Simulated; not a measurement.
# Cs2O4H5, PBE with spin-orbit coupling: a self-consistent calculation at fixed positions

Program: an electronic-structure code (development build), plane waves with its own PAW datasets. The cell is a crystal's, with a point defect. It was generated, and needn't be a real material.

## Input

Lengths are in Å, energies in eV and positions fractional. Keys for the starting density, mixing and convergence are left out.

```yaml
crystal:
  lattice:
    - [0.046715, 4.454995, -0.021566]
    - [4.497931, 0.046715, -0.010323]
    - [2.290544, 2.288921, -7.944268]
  atoms:
    - { symbol: Cs, position: [0.863592, 0.120169, 0.753513] }
    - { symbol: Cs, position: [0.111119, 0.890429, 0.25173] }
    - { symbol: O, position: [0.701493, 0.455518, 0.094383] }
    - { symbol: O, position: [0.445778, 0.705491, 0.588189] }
    - { symbol: O, position: [0.298173, 0.537407, 0.90139] }
    - { symbol: O, position: [0.54525, 0.297571, 0.405568] }
    - { symbol: H, position: [0.619827, 0.369062, 0.252773] }
    - { symbol: H, position: [0.368833, 0.616453, 0.746088] }
    - { symbol: H, position: [0.500202, 0.992435, 0.497969] }
    - { symbol: H, position: [0.988971, 0.480874, 0.006242] }
    - { symbol: H, position: [0.494154, 0.496294, 0.501524] }
kpoints:
  mp_grid: { grid: [4, 4, 3], shift: [0.0, 0.0, 0.0] }
magnetization:
  noncollinear: true
  spin_orbit: true
scf:
  occupations: { method: methfessel_paxton, width: 0.0521 }
hamiltonian:
  pseudopotentials: { kind: paw_fr }
  xc: pbe
basis:
  ecutwfc: 420
```

## Result

- Free energy: -13699.0371 eV per cell, -1245.3670 eV per atom (its zero depends on the PAW datasets)
- Energy extrapolated to zero smearing: -13699.0362 eV per cell
- Valence electrons: 47
- k-points at the start of the run: 26
- Spin: spinor wavefunctions, with every site's spin moment under 0.01 μB

Electrons near each atom are the smooth valence density's integral over a sphere (radii in Å: Cs 1.40, O 0.95, H 0.66). The spheres may overlap, only waves up to 11 Å⁻¹ are summed, and the values aren't ionic charges.

| Atom | Electrons |
|---|---|
| Cs 1 | 6.69 |
| Cs 2 | 6.69 |
| O 3 | 5.57 |
| O 4 | 5.71 |
| O 5 | 5.54 |
| O 6 | 5.70 |
| H 7 | 0.78 |
| H 8 | 0.77 |
| H 9 | 0.63 |
| H 10 | 0.63 |
| H 11 | 0.62 |

Long-wave Fourier components of the smooth valence density, as its integral over the cell times exp(-iG·r), in electrons:

| h k l | d, Å | Re | Im |
|---|---|---|---|
| 0 0 1 | 7.928 | -0.98 | -0.10 |
| 0 1 1 | 4.332 | -7.90 | -0.85 |
| 0 1 0 | 4.322 | -7.40 | -0.56 |
| 1 0 1 | 4.299 | 9.38 | 0.17 |
| 1 0 0 | 4.277 | -7.81 | 0.27 |
| 0 0 2 | 3.964 | -0.61 | 0.53 |
| 0 1 2 | 3.433 | -3.56 | 0.38 |
| 1 0 2 | 3.422 | -4.09 | -0.49 |
| 0 1 -1 | 3.418 | -3.58 | -0.24 |
| 1 0 -1 | 3.390 | 4.56 | 0.70 |
| 1 1 1 | 3.198 | -1.59 | -0.12 |
| 1 -1 0 | 3.132 | 0.16 | 0.10 |
| 1 1 2 | 2.976 | -17.5 | -0.78 |
| 1 1 0 | 2.956 | 16.1 | 0.45 |

A later search on this cell and these settings reached a state 20 meV per atom lower, so the state above isn't the ground state.
